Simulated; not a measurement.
# Hf2Ge4, a composed functional: a self-consistent calculation at fixed positions

Program: an electronic-structure code (development build), plane waves with its own PAW datasets. The cell is strained, with displaced atoms. It was generated, and needn't be a real material.

## Input

Lengths are in Å, energies in eV and positions fractional. Keys for the starting density, mixing and convergence are left out.

```yaml
crystal:
  lattice:
    - [3.803156, -0.012678, -0.074393]
    - [1.926507, -7.671599, -0.002271]
    - [0.073699, 0.017597, -3.950394]
  atoms:
    - { symbol: Hf, position: [0.06171, 0.798294, 0.718258] }
    - { symbol: Hf, position: [0.908934, 0.214034, 0.288341] }
    - { symbol: Ge, position: [0.730548, 0.50659, 0.717413] }
    - { symbol: Ge, position: [0.267109, 0.499103, 0.25789] }
    - { symbol: Ge, position: [0.467361, 0.112582, 0.742125] }
    - { symbol: Ge, position: [0.533937, 0.888952, 0.224583] }
kpoints:
  mp_grid: { grid: [5, 3, 5], shift: [0.5, 0.0, 0.0] }
magnetization:
  spin_polarized: false
scf:
  occupations: { method: fermi_dirac }
  lower_state_search: "off"
hamiltonian:
  pseudopotentials: { kind: paw }
  xc:
    exchange: { pbe: { weight: 1.0, kappa: 0.891, mu: 0.1759 } }
    correlation: lyp
basis:
  ecutwfc: 420
```

## Result

- Free energy: -48400.1032 eV per cell, -8066.6839 eV per atom (its zero depends on the PAW datasets)
- Energy extrapolated to zero smearing: -48400.0764 eV per cell
- Valence electrons: 108
- k-points at the start of the run: 38
- Spin: not polarised

Electrons near each atom are the smooth valence density's integral over a sphere (radii in Å: Hf 1.40, Ge 1.40). The spheres may overlap, only waves up to 11 Å⁻¹ are summed, and the values aren't ionic charges.

| Atom | Electrons |
|---|---|
| Hf 1 | 23.93 |
| Hf 2 | 23.96 |
| Ge 3 | 13.03 |
| Ge 4 | 13.02 |
| Ge 5 | 13.18 |
| Ge 6 | 13.15 |

Long-wave Fourier components of the smooth valence density, as its integral over the cell times exp(-iG·r), in electrons:

| h k l | d, Å | Re | Im |
|---|---|---|---|
| 0 1 0 | 7.665 | 6.42 | -0.12 |
| 0 0 1 | 3.948 | -10.5 | 0.10 |
| 0 2 0 | 3.832 | -8.90 | 1.85 |
| 1 1 0 | 3.695 | 9.44 | 1.58 |
| 1 0 0 | 3.683 | 11.0 | 3.28 |
| 0 1 -1 | 3.523 | 24.2 | 0.50 |
| 0 1 1 | 3.497 | -21.4 | 3.87 |
| 1 2 0 | 3.060 | -27.2 | -0.14 |
| 1 -1 0 | 3.040 | -16.6 | -0.92 |
| 0 2 -1 | 2.763 | 1.14 | 1.17 |
| 1 0 1 | 2.748 | -6.70 | -0.64 |
| 1 1 1 | 2.746 | -19.9 | -0.65 |
| 0 2 1 | 2.737 | 6.96 | 2.66 |
| 1 1 -1 | 2.652 | 7.63 | 2.07 |

This state isn't known to be the ground state.
